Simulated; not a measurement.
# I6Cs2Pt, HSE06: a self-consistent calculation at fixed positions

Program: an electronic-structure code (development build), plane waves with its own PAW datasets. The cell matches entry 7222608 of the Crystallography Open Database, at 1.026 times its volume per atom.

## Input

Lengths are in Å, energies in eV and positions fractional. Keys for the starting density, mixing and convergence are left out.

```yaml
crystal:
  lattice:
    - [0.0, 5.626103, 5.626103]
    - [5.626103, 0.0, 5.626103]
    - [5.626103, 5.626103, 0.0]
  atoms:
    - { symbol: I, position: [0.2392, 0.2392, 0.7608] }
    - { symbol: I, position: [0.7608, 0.7608, 0.2392] }
    - { symbol: I, position: [0.7608, 0.2392, 0.2392] }
    - { symbol: I, position: [0.2392, 0.7608, 0.7608] }
    - { symbol: I, position: [0.2392, 0.7608, 0.2392] }
    - { symbol: I, position: [0.7608, 0.2392, 0.7608] }
    - { symbol: Cs, position: [0.25, 0.25, 0.25] }
    - { symbol: Cs, position: [0.75, 0.75, 0.75] }
    - { symbol: Pt, position: [0.0, 0.0, 0.0] }
kpoints:
  mp_grid: { grid: [2, 2, 2], shift: [0, 0, 0] }
magnetization:
  spin_polarized: false
scf:
  occupations: { method: fermi_dirac }
hamiltonian:
  pseudopotentials: { kind: paw }
  xc: hse06
basis:
  ecutwfc: 420
```

## Result

The hybrid ran on the mesh above. Its free energy and density were then corrected to a 3×3×3 mesh, by adding the change that a PBE run showed between the two meshes.

- Free energy: -68989.9618 eV per cell, -7665.5513 eV per atom (its zero depends on the PAW datasets)
- Valence electrons: 138
- k-points at the start of the run: 3
- Spin: not polarised

Electrons near each atom are the smooth valence density's integral over a sphere (radii in Å: I 1.40, Cs 1.40, Pt 1.40). The spheres may overlap, only waves up to 11 Å⁻¹ are summed, and the values aren't ionic charges.

| Atom | Electrons |
|---|---|
| I 1 | 15.12 |
| I 2 | 15.12 |
| I 3 | 15.12 |
| I 4 | 15.12 |
| I 5 | 15.12 |
| I 6 | 15.12 |
| Cs 7 | 6.70 |
| Cs 8 | 6.70 |
| Pt 9 | 16.92 |

Long-wave Fourier components of the smooth valence density, as its integral over the cell times exp(-iG·r), in electrons:

| h k l | d, Å | Re | Im |
|---|---|---|---|
| 0 0 1 | 6.497 | 22.1 | 0.00 |
| 0 1 0 | 6.497 | 22.1 | 0.00 |
| 1 0 0 | 6.497 | 22.1 | 0.00 |
| 1 1 1 | 6.497 | 22.1 | 0.00 |
| 0 1 1 | 5.626 | 31.6 | 0.00 |
| 1 0 1 | 5.626 | 31.6 | 0.00 |
| 1 1 0 | 5.626 | 31.6 | 0.00 |
| 1 2 1 | 3.978 | -2.09 | 0.00 |
| 2 1 1 | 3.978 | -2.09 | 0.00 |
| 0 1 -1 | 3.978 | -2.09 | 0.00 |
| 1 0 -1 | 3.978 | -2.09 | 0.00 |
| 1 1 2 | 3.978 | -2.09 | 0.00 |
| 1 -1 0 | 3.978 | -2.09 | 0.00 |
| 0 1 2 | 3.393 | 10.5 | 0.00 |

This state isn't known to be the ground state.
